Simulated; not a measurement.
# Ho2P2, PBE +U: a self-consistent calculation at fixed positions

Program: an electronic-structure code (development build), plane waves with its own PAW datasets. The cell is a known structure type with other elements put in, at an estimated volume. It was generated, and needn't be a real material.

## Input

Lengths are in Å, energies in eV and positions fractional. Keys for the starting density, mixing and convergence are left out.

```yaml
crystal:
  lattice:
    - [5.71284064, 2.85642032, 2.85642032]
    - [2.85642032, 5.71284064, 2.85642032]
    - [2.85642032, 2.85642032, 5.71284064]
  atoms:
    - { symbol: Ho, position: [0.0, 0.0, 0.0], spin: 4.0 }
    - { symbol: Ho, position: [0.5, 0.5, 0.5], spin: -4.0 }
    - { symbol: P, position: [0.25, 0.25, 0.25] }
    - { symbol: P, position: [0.75, 0.75, 0.75] }
kpoints:
  mp_grid: { grid: [5, 5, 5], shift: [0.0, 0.0, 0.0] }
magnetization:
  spin_polarized: true
scf:
  occupations: { method: fermi_dirac, width: 0.0108 }
hamiltonian:
  pseudopotentials: { kind: paw }
  xc: pbe
  hubbard:
    projectors: all-electron-ortho-atomic
    sites: [{ species: Ho, l: f, u_eff: 7.21 }]
basis:
  ecutwfc: 420
```

## Result

- Free energy: -24155.0134 eV per cell, -6038.7533 eV per atom (its zero depends on the PAW datasets)
- Energy extrapolated to zero smearing: -24155.0132 eV per cell
- Valence electrons: 52
- k-points at the start of the run: 63 (the crystal's symmetry wasn't imposed)
- Spin: collinear
- Total spin moment of the cell: about 0.0 μB

Electrons near each atom are the smooth valence density's integral over a sphere (radii in Å: Ho 1.40, P 1.39). The spheres may overlap, only waves up to 11 Å⁻¹ are summed, and the values aren't ionic charges. The spin moments are the program's own, from other spheres that don't overlap.

| Atom | Electrons | Spin moment, μB |
|---|---|---|
| Ho 1 | 18.72 | 4.02 |
| Ho 2 | 18.72 | -4.02 |
| P 3 | 4.59 | 0.00 |
| P 4 | 4.59 | 0.00 |

Long-wave Fourier components of the smooth valence density, as its integral over the cell times exp(-iG·r), in electrons:

| h k l | d, Å | Re | Im |
|---|---|---|---|
| 0 1 1 | 3.298 | 23.9 | 0.00 |
| 1 0 1 | 3.298 | 23.9 | 0.00 |
| 1 1 0 | 3.298 | 23.9 | 0.00 |
| 2 2 2 | 3.298 | 23.9 | 0.00 |
| 1 1 2 | 2.856 | 29.1 | 0.00 |
| 1 2 1 | 2.856 | 29.1 | 0.00 |
| 2 1 1 | 2.856 | 29.1 | 0.00 |
| 3 2 3 | 2.020 | 19.3 | 0.00 |
| 0 1 -1 | 2.020 | 19.3 | 0.00 |
| 1 0 -1 | 2.020 | 19.3 | 0.00 |
| 1 -1 0 | 2.020 | 19.3 | 0.00 |
| 2 3 3 | 2.020 | 19.3 | 0.00 |
| 3 3 2 | 2.020 | 19.3 | 0.00 |
| 0 2 0 | 1.722 | 15.3 | 0.00 |

This state isn't known to be the ground state. An open f shell has many self-consistent states, and a run often ends in a higher one.
